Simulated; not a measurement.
# Pd3B, a composed functional: a self-consistent calculation at fixed positions

Program: an electronic-structure code (development build), plane waves with its own PAW datasets. The cell is a crystal's, with a point defect. It was generated, and needn't be a real material.

## Input

Lengths are in Å, energies in eV and positions fractional. Keys for the starting density, mixing and convergence are left out.

```yaml
crystal:
  lattice:
    - [4.001765, -0.017654, -0.040723]
    - [-0.017654, 4.216134, 0.057491]
    - [-0.040723, 0.057491, 4.177322]
  atoms:
    - { symbol: Pd, position: [0.000751, 0.525082, 0.556466] }
    - { symbol: Pd, position: [0.504888, 0.027364, 0.524302] }
    - { symbol: Pd, position: [0.457846, 0.547065, 0.976778] }
    - { symbol: B, position: [0.507748, 0.543139, 0.463011] }
kpoints:
  mp_grid: { grid: [3, 3, 3], shift: [0, 0, 0] }
magnetization:
  spin_polarized: false
scf:
  occupations: { method: fermi_dirac }
hamiltonian:
  pseudopotentials: { kind: paw }
  xc:
    exchange: pbe
    correlation: pbe
    exx: { coeff: 0.218, omega: 0.221 }
basis:
  ecutwfc: 420
```

## Result

The hybrid ran on the mesh above. Its free energy and density were then corrected to a 5×4×4 mesh, by adding the change that a PBE run showed between the two meshes.

- Free energy: -21080.2913 eV per cell, -5270.0728 eV per atom (its zero depends on the PAW datasets)
- Valence electrons: 57
- k-points at the start of the run: 14
- Spin: not polarised

Electrons near each atom are the smooth valence density's integral over a sphere (radii in Å: Pd 1.40, B 1.15). The spheres may overlap, only waves up to 11 Å⁻¹ are summed, and the values aren't ionic charges.

| Atom | Electrons |
|---|---|
| Pd 1 | 17.53 |
| Pd 2 | 17.36 |
| Pd 3 | 17.45 |
| B 4 | 3.33 |

Long-wave Fourier components of the smooth valence density, as its integral over the cell times exp(-iG·r), in electrons:

| h k l | d, Å | Re | Im |
|---|---|---|---|
| 0 1 0 | 4.215 | -15.5 | 4.48 |
| 0 0 1 | 4.176 | -15.2 | 8.70 |
| 1 0 0 | 4.001 | -15.3 | -3.18 |
| 0 1 1 | 3.008 | -11.1 | -0.33 |
| 0 1 -1 | 2.927 | -9.40 | 6.69 |
| 1 0 -1 | 2.918 | -9.47 | -4.17 |
| 1 -1 0 | 2.914 | -11.6 | 2.99 |
| 1 1 0 | 2.890 | -9.72 | 3.33 |
| 1 0 1 | 2.861 | -8.52 | -2.37 |
| 1 -1 -1 | 2.428 | 25.4 | 11.2 |
| 1 1 1 | 2.381 | 25.4 | -6.70 |
| 1 1 -1 | 2.371 | 26.9 | 0.10 |
| 1 -1 1 | 2.353 | 24.6 | 3.69 |
| 0 2 0 | 2.107 | 22.3 | -9.93 |

This state isn't known to be the ground state.
